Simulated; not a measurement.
# Fe2Br2O2, B3LYP: a self-consistent calculation at fixed positions

Program: an electronic-structure code (development build), plane waves with its own PAW datasets. The cell is a known structure type with other elements put in, then strained and with its atoms displaced. It was generated, and needn't be a real material.

## Input

Lengths are in Å, energies in eV and positions fractional. Keys for the starting density, mixing and convergence are left out.

```yaml
crystal:
  lattice:
    - [3.777258, 0.00074, 0.01189]
    - [0.00074, 3.711364, -0.02837]
    - [0.022825, -0.054461, 7.020463]
  atoms:
    - { symbol: Fe, position: [0.007387, 0.452204, 0.172714], spin: 4.0 }
    - { symbol: Fe, position: [0.492454, 0.961458, 0.824272], spin: -4.0 }
    - { symbol: Br, position: [0.040244, 0.548897, 0.599381] }
    - { symbol: Br, position: [0.503331, 0.002199, 0.377296] }
    - { symbol: O, position: [0.948281, 0.008932, 0.984008] }
    - { symbol: O, position: [0.541719, 0.527959, 0.982442] }
kpoints:
  mp_grid: { grid: [5, 5, 3], shift: [0, 0, 0] }
magnetization:
  spin_polarized: true
scf:
  occupations: { method: fermi_dirac }
hamiltonian:
  pseudopotentials: { kind: paw }
  xc: b3lyp
basis:
  ecutwfc: 420
```

## Result

- Free energy: -15696.6449 eV per cell, -2616.1075 eV per atom (its zero depends on the PAW datasets)
- Energy extrapolated to zero smearing: -15696.6448 eV per cell
- Valence electrons: 58
- k-points at the start of the run: 38
- Spin: collinear
- Total spin moment of the cell: about 0.0 μB

Electrons near each atom are the smooth valence density's integral over a sphere (radii in Å: Fe 1.40, Br 1.40, O 0.95). The spheres may overlap, only waves up to 11 Å⁻¹ are summed, and the values aren't ionic charges. The spin moments are the program's own, from other spheres that don't overlap.

| Atom | Electrons | Spin moment, μB |
|---|---|---|
| Fe 1 | 14.66 | 3.81 |
| Fe 2 | 14.91 | -3.77 |
| Br 3 | 6.14 | -0.06 |
| Br 4 | 6.13 | 0.13 |
| O 5 | 5.57 | 0.06 |
| O 6 | 5.57 | -0.07 |

Long-wave Fourier components of the smooth valence density, as its integral over the cell times exp(-iG·r), in electrons:

| h k l | d, Å | Re | Im |
|---|---|---|---|
| 0 0 1 | 7.020 | 15.8 | 0.68 |
| 1 0 0 | 3.777 | -0.18 | 0.85 |
| 0 1 0 | 3.711 | 0.41 | 1.03 |
| 0 0 2 | 3.510 | -3.03 | 1.97 |
| 1 0 1 | 3.335 | 0.18 | -13.6 |
| 1 0 -1 | 3.317 | -0.43 | 19.4 |
| 0 1 -1 | 3.302 | 6.46 | -16.2 |
| 0 1 1 | 3.260 | -6.10 | 15.0 |
| 1 1 0 | 2.648 | -16.3 | -5.02 |
| 1 -1 0 | 2.647 | -16.4 | 6.64 |
| 1 0 2 | 2.579 | -0.19 | -18.0 |
| 0 1 -2 | 2.570 | 3.04 | -18.9 |
| 1 0 -2 | 2.563 | 1.83 | 23.2 |
| 0 1 2 | 2.531 | -4.74 | 20.4 |

This state isn't known to be the ground state. A hybrid can settle in a wrong state on a partly filled d or f shell, so these values are doubtful.
